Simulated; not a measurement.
# Au2Cr2S4, PBE +U with spin-orbit coupling: a self-consistent calculation at fixed positions

Program: an electronic-structure code (development build), plane waves with its own PAW datasets. The cell matches entry 1510099 of the Crystallography Open Database, at 1.024 times its volume per atom.

## Input

Lengths are in Å, energies in eV and positions fractional. Keys for the starting density, mixing and convergence are left out.

```yaml
crystal:
  lattice:
    - [0.0, 4.053306, 7.211792]
    - [-1.755134, 3.039982, 0.0]
    - [3.510268, 2.026658, -7.211792]
  atoms:
    - { symbol: Au, position: [0.16545, 0.3346, 0.66725] }
    - { symbol: Au, position: [0.66545, 0.3346, 0.16725] }
    - { symbol: Cr, position: [0.1666, 0.3334, 0.1667], spin: 3, spin_axis: [0.0, 0.48996, 0.87175] }
    - { symbol: Cr, position: [0.6666, 0.3334, 0.6667], spin: 3, spin_axis: [0.0, 0.48996, 0.87175] }
    - { symbol: S, position: [0.38065, 0.1194, 0.55965] }
    - { symbol: S, position: [0.88065, 0.1194, 0.05965] }
    - { symbol: S, position: [0.45065, 0.5494, 0.27465] }
    - { symbol: S, position: [0.95065, 0.5494, 0.77465] }
kpoints:
  mp_grid: { grid: [4, 6, 3], shift: [0.0, 0.0, 0.5] }
magnetization:
  noncollinear: true
  spin_orbit: true
scf:
  occupations: { method: fermi_dirac }
hamiltonian:
  pseudopotentials: { kind: paw_fr }
  xc: pbe
  hubbard:
    projectors: all-electron-ortho-atomic
    sites: [{ species: Cr, l: d, u: 7.48, j: 0.75 }]
basis:
  ecutwfc: 420
```

## Result

- Free energy: -36734.5298 eV per cell, -4591.8162 eV per atom (its zero depends on the PAW datasets)
- Energy extrapolated to zero smearing: -36734.5268 eV per cell
- Valence electrons: 90
- k-points at the start of the run: 72
- Spin: spinor wavefunctions
- Total spin moment of the cell: about (-0.1, 6.0, 0.0) μB

Electrons near each atom are the smooth valence density's integral over a sphere (radii in Å: Au 1.40, Cr 1.40, S 1.32). The spheres may overlap, only waves up to 11 Å⁻¹ are summed, and the values aren't ionic charges. The spin moments are the program's own, under a smooth weight round each atom that overlaps its neighbours', so an atom can show some of a neighbour's spin and they needn't add up to the total.

| Atom | Electrons | Spin moment (x, y, z), μB |
|---|---|---|
| Au 1 | 17.83 | 0.00, -0.04, 0.00 |
| Au 2 | 17.83 | 0.00, -0.04, 0.00 |
| Cr 3 | 13.43 | -0.03, 2.97, -0.01 |
| Cr 4 | 13.43 | -0.03, 2.97, -0.01 |
| S 5 | 5.55 | 0.00, -0.08, 0.00 |
| S 6 | 5.55 | 0.00, -0.08, 0.00 |
| S 7 | 5.56 | 0.00, -0.07, 0.00 |
| S 8 | 5.56 | 0.00, -0.07, 0.00 |

Eigenvalues of the Hubbard occupation matrices (spin and orbital together):

- Cr 3 3d: 0.03 0.04 0.04 0.23 0.23 0.54 0.54 0.99 0.99 0.99
- Cr 4 3d: 0.03 0.04 0.04 0.23 0.23 0.54 0.54 0.99 0.99 0.99

Long-wave Fourier components of the smooth valence density, as its integral over the cell times exp(-iG·r), in electrons:

| h k l | d, Å | Re | Im |
|---|---|---|---|
| 1 0 -1 | 7.212 | 0.12 | -0.29 |
| 2 0 -2 | 3.606 | 39.3 | 0.48 |
| 1 1 1 | 3.010 | 6.33 | -11.2 |
| 1 0 1 | 3.010 | 6.33 | 11.2 |
| 1 1 -1 | 3.010 | 6.35 | 11.2 |
| 0 0 2 | 2.927 | -21.8 | -37.4 |
| 0 1 0 | 2.927 | -21.8 | -37.4 |
| 2 1 0 | 2.927 | -21.8 | 37.4 |
| 0 1 2 | 2.650 | -14.9 | 26.4 |
| 2 0 0 | 2.650 | -14.9 | -26.4 |
| 2 1 -2 | 2.650 | -14.9 | -26.4 |
| 1 -1 -1 | 2.487 | -1.70 | 3.44 |
| 1 0 -3 | 2.487 | -1.71 | 3.44 |
| 3 1 -1 | 2.487 | -1.71 | 3.44 |

This state isn't known to be the ground state.
